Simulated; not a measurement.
# TeCu2Na2O6, BLYP +U: a self-consistent calculation at fixed positions

Program: an electronic-structure code (development build), plane waves with its own PAW datasets. The cell is a slab in vacuum. It was generated, and needn't be a real material.

## Input

Lengths are in Å, energies in eV and positions fractional. Keys for the starting density, mixing and convergence are left out.

```yaml
crystal:
  lattice:
    - [8.801451, 0.0, 0.0]
    - [-0.480925, 5.213436, 0.0]
    - [0.0, 0.0, 11.119134]
  atoms:
    - { symbol: Te, position: [0.348604, 0.713845, 0.227896] }
    - { symbol: Cu, position: [0.060945, 0.599868, 0.037677], spin: 1.0 }
    - { symbol: Cu, position: [0.214147, 0.165257, 0.125882], spin: 1.0 }
    - { symbol: Na, position: [0.56422, 0.154602, 0.039949] }
    - { symbol: Na, position: [0.725306, 0.629249, 0.138488] }
    - { symbol: O, position: [0.825189, 0.284106, 0.015414] }
    - { symbol: O, position: [0.339456, 0.878451, 0.079185] }
    - { symbol: O, position: [0.473267, 0.420523, 0.16041] }
    - { symbol: O, position: [0.983894, 0.884295, 0.105167] }
    - { symbol: O, position: [0.146216, 0.48527, 0.208171] }
    - { symbol: O, position: [0.535084, 0.909306, 0.260596] }
kpoints:
  mp_grid: { grid: [2, 4, 1], shift: [0.5, 0.0, 0.0] }
magnetization:
  spin_polarized: true
scf:
  occupations: { method: fermi_dirac, width: 0.0107 }
hamiltonian:
  pseudopotentials: { kind: paw }
  xc: blyp
  hubbard:
    projectors: all-electron-ortho-atomic
    sites:
      - { species: Cu, l: d, u_eff: 1.58 }
      - { species: O, l: p, u_eff: 2.8 }
basis:
  ecutwfc: 420
```

## Result

- Free energy: -26644.1252 eV per cell, -2422.1932 eV per atom (its zero depends on the PAW datasets)
- Energy extrapolated to zero smearing: -26644.1252 eV per cell
- Valence electrons: 108
- k-points at the start of the run: 4
- Spin: collinear
- Total spin moment of the cell: about 0.0 μB

Electrons near each atom are the smooth valence density's integral over a sphere (radii in Å: Te 1.40, Cu 1.40, Na 1.40, O 0.95). The spheres may overlap, only waves up to 11 Å⁻¹ are summed, and the values aren't ionic charges. The spin moments are the program's own, from other spheres that don't overlap.

| Atom | Electrons | Spin moment, μB |
|---|---|---|
| Te 1 | 14.56 | -0.03 |
| Cu 2 | 18.37 | 0.25 |
| Cu 3 | 18.24 | 0.38 |
| Na 4 | 8.37 | 0.00 |
| Na 5 | 8.22 | 0.00 |
| O 6 | 5.32 | -0.88 |
| O 7 | 5.74 | 0.03 |
| O 8 | 5.57 | 0.16 |
| O 9 | 5.38 | 0.80 |
| O 10 | 5.59 | -0.15 |
| O 11 | 5.59 | -0.39 |

Long-wave Fourier components of the smooth valence density, as its integral over the cell times exp(-iG·r), in electrons:

| h k l | d, Å | Re | Im |
|---|---|---|---|
| 0 0 1 | 11.119 | 67.0 | -65.1 |
| 1 0 0 | 8.764 | 0.80 | -28.1 |
| 1 0 1 | 6.883 | -11.2 | -3.36 |
| 1 0 -1 | 6.883 | 35.8 | -21.5 |
| 0 0 2 | 5.560 | 5.35 | -58.7 |
| 0 1 0 | 5.213 | -7.66 | 8.67 |
| 0 1 1 | 4.720 | 4.52 | 0.95 |
| 0 1 -1 | 4.720 | -15.7 | -5.68 |
| 1 0 2 | 4.695 | 2.92 | 5.86 |
| 1 0 -2 | 4.695 | 40.0 | 15.7 |
| 1 -1 0 | 4.673 | -16.3 | -4.84 |
| 2 0 0 | 4.382 | -0.17 | -10.5 |
| 1 1 0 | 4.310 | -11.4 | 0.31 |
| 1 -1 1 | 4.308 | -7.61 | -15.3 |

This state isn't known to be the ground state.
